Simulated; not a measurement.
# Lu2H2Cd, PBE: a self-consistent calculation at fixed positions

Program: an electronic-structure code (development build), plane waves with its own PAW datasets. The cell is a known structure type with other elements put in, then strained and with its atoms displaced. It was generated, and needn't be a real material.

## Input

Lengths are in Å, energies in eV and positions fractional. Keys for the starting density, mixing and convergence are left out.

```yaml
crystal:
  lattice:
    - [-0.053627, 0.000805, 3.900768]
    - [4.134527, -2.719102, 1.893413]
    - [4.177297, 2.702964, -2.006216]
  atoms:
    - { symbol: Lu, position: [0.505491, 0.720817, 0.727244] }
    - { symbol: Lu, position: [0.503119, 0.29775, 0.292456] }
    - { symbol: H, position: [0.789259, 0.713475, 0.288851] }
    - { symbol: H, position: [0.224826, 0.284655, 0.722174] }
    - { symbol: Cd, position: [0.028887, 0.984431, 0.009809] }
kpoints:
  mp_grid: { grid: [6, 4, 4], shift: [0.5, 0.0, 0.5] }
magnetization:
  spin_polarized: false
scf:
  occupations: { method: fermi_dirac }
  lower_state_search: "off"
hamiltonian:
  pseudopotentials: { kind: paw }
  xc: pbe
basis:
  ecutwfc: 420
```

## Result

- Free energy: -37750.2306 eV per cell, -7550.0461 eV per atom (its zero depends on the PAW datasets)
- Energy extrapolated to zero smearing: -37750.1758 eV per cell
- Valence electrons: 72
- k-points at the start of the run: 48
- Spin: not polarised

Electrons near each atom are the smooth valence density's integral over a sphere (radii in Å: Lu 1.40, H 0.66, Cd 1.40). The spheres may overlap, only waves up to 11 Å⁻¹ are summed, and the values aren't ionic charges.

| Atom | Electrons |
|---|---|
| Lu 1 | 22.82 |
| Lu 2 | 22.80 |
| H 3 | 0.54 |
| H 4 | 0.54 |
| Cd 5 | 18.91 |

Long-wave Fourier components of the smooth valence density, as its integral over the cell times exp(-iG·r), in electrons:

| h k l | d, Å | Re | Im |
|---|---|---|---|
| 0 1 0 | 4.550 | 6.28 | 2.20 |
| 0 0 1 | 4.533 | 7.84 | -0.49 |
| 0 1 1 | 4.155 | -18.3 | 4.89 |
| 1 0 -1 | 3.568 | 21.3 | -1.48 |
| 1 1 0 | 3.494 | 21.9 | -1.92 |
| 1 0 0 | 3.167 | -21.1 | -1.59 |
| 1 1 -1 | 3.166 | -20.8 | 0.53 |
| 0 1 -1 | 2.711 | 43.3 | 2.04 |
| 1 -1 -1 | 2.549 | 39.4 | 0.00 |
| 1 0 -2 | 2.542 | 40.0 | 2.04 |
| 1 2 0 | 2.494 | 38.6 | -3.69 |
| 1 1 1 | 2.489 | 38.8 | -5.72 |
| 0 2 1 | 2.471 | 30.0 | -1.86 |
| 0 1 2 | 2.463 | 29.2 | -3.57 |

This state isn't known to be the ground state.
